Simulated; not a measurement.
# F8Os2, PBE +U: a self-consistent calculation at fixed positions

Program: an electronic-structure code (development build), plane waves with its own PAW datasets. The cell is a known structure type with other elements put in, at an estimated volume. It was generated, and needn't be a real material.

## Input

Lengths are in Å, energies in eV and positions fractional. Keys for the starting density, mixing and convergence are left out.

```yaml
crystal:
  lattice:
    - [6.26459523, 0.0, 0.0]
    - [3.13229761, -3.28913048, -2.81270755]
    - [3.13229761, 3.28913048, -2.81270755]
  atoms:
    - { symbol: F, position: [0.25, 0.5606, 0.9394] }
    - { symbol: F, position: [0.75, 0.0606, 0.4394] }
    - { symbol: F, position: [0.25, 0.9394, 0.5606] }
    - { symbol: F, position: [0.75, 0.4394, 0.0606] }
    - { symbol: Os, position: [0.0, 0.0, 0.0], spin: 2.0 }
    - { symbol: Os, position: [0.5, 0.5, 0.5], spin: 2.0 }
    - { symbol: F, position: [0.2852, 0.0, 0.0] }
    - { symbol: F, position: [0.7852, 0.5, 0.5] }
    - { symbol: F, position: [0.2148, 0.5, 0.5] }
    - { symbol: F, position: [0.7148, 0.0, 0.0] }
kpoints:
  mp_grid: { grid: [4, 4, 4], shift: [0.0, 0.0, 0.0] }
magnetization:
  spin_polarized: true
scf:
  occupations: { method: fermi_dirac }
  lower_state_search: full
hamiltonian:
  pseudopotentials: { kind: paw }
  xc: pbe
  hubbard:
    projectors: all-electron-ortho-atomic
    sites: [{ species: Os, l: d, u_eff: 0.7 }, { species: F, l: p, u_eff: 0.0 }]
    v: [{ species: [Os, F], l: [d, p], v: 1.06, r_cut: 2.144 }]
basis:
  ecutwfc: 420
```

## Result

- Free energy: -29226.7794 eV per cell, -2922.6779 eV per atom (its zero depends on the PAW datasets)
- Energy extrapolated to zero smearing: -29226.7787 eV per cell
- Valence electrons: 88
- k-points at the start of the run: 36 (the crystal's symmetry wasn't imposed)
- Spin: collinear
- Total spin moment of the cell: about 0.0 μB

Electrons near each atom are the smooth valence density's integral over a sphere (radii in Å: F 0.96, Os 1.40). The spheres may overlap, only waves up to 11 Å⁻¹ are summed, and the values aren't ionic charges. The spin moments are the program's own, from other spheres that don't overlap.

| Atom | Electrons | Spin moment, μB |
|---|---|---|
| F 1 | 6.88 | 0.00 |
| F 2 | 6.88 | 0.00 |
| F 3 | 6.88 | 0.00 |
| F 4 | 6.88 | 0.00 |
| Os 5 | 16.66 | -0.77 |
| Os 6 | 16.66 | 0.77 |
| F 7 | 6.79 | -0.19 |
| F 8 | 6.79 | 0.19 |
| F 9 | 6.79 | 0.19 |
| F 10 | 6.79 | -0.19 |

Long-wave Fourier components of the smooth valence density, as its integral over the cell times exp(-iG·r), in electrons:

| h k l | d, Å | Re | Im |
|---|---|---|---|
| 1 1 0 | 4.537 | 27.6 | 0.00 |
| 1 0 1 | 4.537 | 27.6 | 0.00 |
| 0 1 -1 | 3.289 | 25.9 | 0.00 |
| 2 1 1 | 3.132 | 20.7 | 0.00 |
| 0 1 1 | 2.813 | 16.8 | 0.00 |
| 1 0 -1 | 2.390 | 2.80 | 0.00 |
| 1 -1 0 | 2.390 | 2.80 | 0.00 |
| 1 1 2 | 2.390 | 2.80 | 0.00 |
| 1 2 1 | 2.390 | 2.80 | 0.00 |
| 2 2 0 | 2.268 | -16.2 | 0.00 |
| 2 0 2 | 2.268 | -16.2 | 0.00 |
| 0 0 2 | 2.138 | 40.9 | 0.00 |
| 0 2 0 | 2.138 | 40.9 | 0.00 |
| 2 0 0 | 2.093 | -20.4 | 0.00 |

This state isn't known to be the ground state.
